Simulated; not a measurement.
# Au4Tm4Sn4, PBE: a self-consistent calculation at fixed positions

Program: an electronic-structure code (development build), plane waves with its own PAW datasets. The cell is strained, with displaced atoms. It was generated, and needn't be a real material.

## Input

Lengths are in Å, energies in eV and positions fractional. Keys for the starting density, mixing and convergence are left out.

```yaml
crystal:
  lattice:
    - [-3.252312, 0.001985, 3.140093]
    - [3.31286, -6.953819, 3.196671]
    - [3.318397, 6.963326, 3.210148]
  atoms:
    - { symbol: Au, position: [0.997285, 0.105464, 0.365595] }
    - { symbol: Au, position: [0.019469, 0.627475, 0.886703] }
    - { symbol: Au, position: [0.51426, 0.140214, 0.873479] }
    - { symbol: Au, position: [0.482797, 0.609715, 0.369664] }
    - { symbol: Tm, position: [0.014119, 0.246716, 0.745725] }
    - { symbol: Tm, position: [0.008328, 0.728711, 0.248565] }
    - { symbol: Tm, position: [0.46706, 0.237635, 0.236026] }
    - { symbol: Tm, position: [0.479249, 0.757012, 0.739064] }
    - { symbol: Sn, position: [0.009419, 0.993155, 0.990162] }
    - { symbol: Sn, position: [0.993677, 0.505514, 0.501578] }
    - { symbol: Sn, position: [0.492521, 0.993135, 0.499865] }
    - { symbol: Sn, position: [0.491241, 0.475929, 0.99993] }
kpoints:
  mp_grid: { grid: [4, 3, 3], shift: [0.0, 0.0, 0.5] }
magnetization:
  spin_polarized: false
scf:
  occupations: { method: fermi_dirac }
  lower_state_search: "off"
hamiltonian:
  pseudopotentials: { kind: paw }
  xc: pbe
basis:
  ecutwfc: 420
```

## Result

- Free energy: -128347.2484 eV per cell, -10695.6040 eV per atom (its zero depends on the PAW datasets)
- Energy extrapolated to zero smearing: -128346.4130 eV per cell
- Valence electrons: 224
- k-points at the start of the run: 19
- Spin: not polarised

Electrons near each atom are the smooth valence density's integral over a sphere (radii in Å: Au 1.40, Tm 1.40, Sn 1.40). The spheres may overlap, only waves up to 11 Å⁻¹ are summed, and the values aren't ionic charges.

| Atom | Electrons |
|---|---|
| Au 1 | 17.99 |
| Au 2 | 17.97 |
| Au 3 | 18.10 |
| Au 4 | 18.07 |
| Tm 5 | 20.97 |
| Tm 6 | 20.98 |
| Tm 7 | 20.95 |
| Tm 8 | 20.93 |
| Sn 9 | 12.33 |
| Sn 10 | 12.31 |
| Sn 11 | 12.32 |
| Sn 12 | 12.41 |

Long-wave Fourier components of the smooth valence density, as its integral over the cell times exp(-iG·r), in electrons:

| h k l | d, Å | Re | Im |
|---|---|---|---|
| 0 0 1 | 7.691 | 1.94 | -1.03 |
| 0 1 0 | 7.676 | -0.43 | -1.09 |
| 0 1 -1 | 6.959 | -2.65 | -7.93 |
| 0 1 1 | 4.607 | 0.26 | -2.20 |
| 1 0 0 | 4.518 | 0.52 | -12.2 |
| 0 1 -2 | 4.147 | -1.53 | 1.32 |
| 0 2 -1 | 4.140 | 2.89 | 8.52 |
| 1 0 -1 | 3.945 | 1.71 | 0.05 |
| 1 -1 0 | 3.945 | -2.32 | -2.59 |
| 1 0 1 | 3.848 | -1.05 | -1.50 |
| 0 0 2 | 3.845 | -32.4 | 50.0 |
| 1 1 0 | 3.845 | 0.25 | 6.86 |
| 0 2 0 | 3.838 | -28.6 | -57.8 |
| 1 -1 1 | 3.791 | -33.0 | -59.6 |

This state isn't known to be the ground state.
